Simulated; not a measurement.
# MgO, r2SCAN: a self-consistent calculation at fixed positions

Program: an electronic-structure code (development build), plane waves with its own PAW datasets. The cell matches entry 1011326 of the Crystallography Open Database, at 1.040 times its volume per atom.

## Input

Lengths are in Å, energies in eV and positions fractional. Keys for the starting density, mixing and convergence are left out.

```yaml
crystal:
  lattice:
    - [0.0, 2.13774363, 2.13774363]
    - [2.13774363, 0.0, 2.13774363]
    - [2.13774363, 2.13774363, 0.0]
  atoms:
    - { symbol: Mg, position: [0.0, 0.0, 0.0] }
    - { symbol: O, position: [0.5, 0.5, 0.5] }
kpoints:
  mp_grid: { grid: [7, 7, 7], shift: [0.0, 0.0, 0.0] }
magnetization:
  spin_polarized: false
scf:
  occupations: { method: fermi_dirac, width: 0.0493 }
hamiltonian:
  pseudopotentials: { kind: paw }
  xc: r2scan
basis:
  ecutwfc: 500
```

## Result

- Free energy: -2498.3113 eV per cell, -1249.1556 eV per atom (its zero depends on the PAW datasets)
- Energy extrapolated to zero smearing: -2498.3113 eV per cell
- Valence electrons: 16
- k-points at the start of the run: 20
- Spin: not polarised

Electrons near each atom are the smooth valence density's integral over a sphere (radii in Å: Mg 1.40, O 0.95). The spheres may overlap, only waves up to 11 Å⁻¹ are summed, and the values aren't ionic charges.

| Atom | Electrons |
|---|---|
| Mg 1 | 9.56 |
| O 2 | 5.81 |

Long-wave Fourier components of the smooth valence density, as its integral over the cell times exp(-iG·r), in electrons:

| h k l | d, Å | Re | Im |
|---|---|---|---|
| 0 0 1 | 2.469 | 2.55 | 0.00 |
| 0 1 0 | 2.469 | 2.55 | 0.00 |
| 1 0 0 | 2.469 | 2.55 | 0.00 |
| 1 1 1 | 2.469 | 2.55 | 0.00 |
| 0 1 1 | 2.138 | 9.37 | 0.00 |
| 1 0 1 | 2.138 | 9.37 | 0.00 |
| 1 1 0 | 2.138 | 9.37 | 0.00 |
| 0 1 -1 | 1.512 | 6.41 | 0.00 |
| 1 0 -1 | 1.512 | 6.41 | 0.00 |
| 1 1 2 | 1.512 | 6.41 | 0.00 |
| 1 2 1 | 1.512 | 6.41 | 0.00 |
| 1 -1 0 | 1.512 | 6.41 | 0.00 |
| 2 1 1 | 1.512 | 6.41 | 0.00 |
| 0 1 2 | 1.289 | 2.66 | 0.00 |

This state isn't known to be the ground state.
